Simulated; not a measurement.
# Al2Si2Na2, a composed functional: a self-consistent calculation at fixed positions

Program: an electronic-structure code (development build), plane waves with its own PAW datasets. The cell is a crystal's, with a point defect. It was generated, and needn't be a real material.

## Input

Lengths are in Å, energies in eV and positions fractional. Keys for the starting density, mixing and convergence are left out.

```yaml
crystal:
  lattice:
    - [4.084804, 0.02193, -0.039819]
    - [0.02193, 4.14557, 0.021007]
    - [-0.071057, 0.037488, 7.532739]
  atoms:
    - { symbol: Al, position: [0.787099, 0.320283, 0.979229] }
    - { symbol: Si, position: [0.230764, 0.770729, 6.2e-05] }
    - { symbol: Al, position: [0.262722, 0.23153, 0.246327] }
    - { symbol: Si, position: [0.731506, 0.773275, 0.757189] }
    - { symbol: Na, position: [0.227052, 0.294657, 0.624726] }
    - { symbol: Na, position: [0.760353, 0.729909, 0.408653] }
kpoints:
  mp_grid: { grid: [3, 3, 2], shift: [0, 0, 0] }
magnetization:
  spin_polarized: false
scf:
  occupations: { method: cold, width: 0.0285 }
hamiltonian:
  pseudopotentials: { kind: paw }
  xc: { preset: r2scan0, exx: 0.093 }
basis:
  ecutwfc: 500
```

## Result

The hybrid ran on the mesh above. Its free energy and density were then corrected to a 5×4×3 mesh, by adding the change that an r2SCAN run showed between the two meshes.

- Free energy: -5334.1928 eV per cell, -889.0321 eV per atom (its zero depends on the PAW datasets)
- Valence electrons: 32
- k-points at the start of the run: 10
- Spin: not polarised

Electrons near each atom are the smooth valence density's integral over a sphere (radii in Å: Al 1.40, Si 1.40, Na 1.40). The spheres may overlap, only waves up to 11 Å⁻¹ are summed, and the values aren't ionic charges.

| Atom | Electrons |
|---|---|
| Al 1 | 2.01 |
| Si 2 | 3.11 |
| Al 3 | 1.90 |
| Si 4 | 3.18 |
| Na 5 | 8.33 |
| Na 6 | 8.35 |

Long-wave Fourier components of the smooth valence density, as the integral over the cell of the density times exp(-iG·r), in electrons:

| h k l | d, Å | Re | Im |
|---|---|---|---|
| 0 0 1 | 7.531 | -7.19 | 2.62 |
| 0 1 0 | 4.145 | -2.82 | 1.88 |
| 1 0 0 | 4.084 | 1.73 | 0.05 |
| 0 0 2 | 3.766 | 2.87 | -0.31 |
| 0 1 1 | 3.647 | 8.12 | -1.10 |
| 1 0 -1 | 3.619 | -6.75 | -2.02 |
| 0 1 -1 | 3.616 | -4.21 | 0.55 |
| 1 0 1 | 3.562 | 5.40 | -1.26 |
| 1 1 0 | 2.925 | -13.2 | 0.19 |
| 1 -1 0 | 2.894 | 12.4 | 1.27 |
| 0 1 2 | 2.801 | -12.5 | 3.62 |
| 1 0 -2 | 2.795 | 12.9 | 2.04 |
| 0 1 -2 | 2.773 | 11.5 | 1.67 |
| 1 0 2 | 2.742 | -11.8 | 0.97 |

This state isn't known to be the ground state.
